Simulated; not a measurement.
# TlHgN3O6, PBE: a self-consistent calculation at fixed positions

Program: an electronic-structure code (development build), plane waves with its own PAW datasets. The cell matches entry 1010351 of the Crystallography Open Database, at 1.015 times its volume per atom.

## Input

Lengths are in Å, energies in eV and positions fractional. Keys for the starting density, mixing and convergence are left out.

```yaml
crystal:
  lattice:
    - [5.411754, 0.0, 0.0]
    - [0.0, 5.411754, 0.0]
    - [0.0, 0.0, 5.411754]
  atoms:
    - { symbol: Tl, position: [0.0, 0.0, 0.0] }
    - { symbol: Hg, position: [0.5, 0.5, 0.5] }
    - { symbol: "N", position: [0.0, 0.5, 0.5] }
    - { symbol: "N", position: [0.5, 0.0, 0.5] }
    - { symbol: "N", position: [0.5, 0.5, 0.0] }
    - { symbol: O, position: [0.0, 0.24, 0.5] }
    - { symbol: O, position: [0.0, 0.76, 0.5] }
    - { symbol: O, position: [0.5, 0.0, 0.24] }
    - { symbol: O, position: [0.5, 0.0, 0.76] }
    - { symbol: O, position: [0.24, 0.5, 0.0] }
    - { symbol: O, position: [0.76, 0.5, 0.0] }
kpoints:
  mp_grid: { grid: [4, 4, 4], shift: [0.0, 0.0, 0.0] }
magnetization:
  spin_polarized: false
scf:
  occupations: { method: fermi_dirac }
  lower_state_search: "off"
hamiltonian:
  pseudopotentials: { kind: paw }
  xc: pbe
basis:
  ecutwfc: 420
```

## Result

- Free energy: -29789.1821 eV per cell, -2708.1075 eV per atom (its zero depends on the PAW datasets)
- Energy extrapolated to zero smearing: -29788.9424 eV per cell
- Valence electrons: 84
- k-points at the start of the run: 11
- Spin: not polarised

Electrons near each atom are the smooth valence density's integral over a sphere (radii in Å: Tl 1.40, Hg 1.40, N 1.02, O 0.95). The spheres may overlap, only waves up to 11 Å⁻¹ are summed, and the values aren't ionic charges.

| Atom | Electrons |
|---|---|
| Tl 1 | 11.09 |
| Hg 2 | 18.48 |
| N 3 | 5.04 |
| N 4 | 5.04 |
| N 5 | 5.04 |
| O 6 | 5.54 |
| O 7 | 5.54 |
| O 8 | 5.54 |
| O 9 | 5.54 |
| O 10 | 5.54 |
| O 11 | 5.54 |

Long-wave Fourier components of the smooth valence density, as its integral over the cell times exp(-iG·r), in electrons:

| h k l | d, Å | Re | Im |
|---|---|---|---|
| 0 0 1 | 5.412 | -10.3 | 0.00 |
| 0 1 0 | 5.412 | -10.3 | 0.00 |
| 1 0 0 | 5.412 | -10.3 | 0.00 |
| 0 1 1 | 3.827 | 9.89 | 0.00 |
| 0 1 -1 | 3.827 | 9.89 | 0.00 |
| 1 0 1 | 3.827 | 9.89 | 0.00 |
| 1 0 -1 | 3.827 | 9.89 | 0.00 |
| 1 1 0 | 3.827 | 9.89 | 0.00 |
| 1 -1 0 | 3.827 | 9.89 | 0.00 |
| 1 1 1 | 3.124 | 2.14 | 0.00 |
| 1 1 -1 | 3.124 | 2.14 | 0.00 |
| 1 -1 1 | 3.124 | 2.14 | 0.00 |
| 1 -1 -1 | 3.124 | 2.14 | 0.00 |
| 0 0 2 | 2.706 | 33.8 | 0.00 |

This state isn't known to be the ground state.
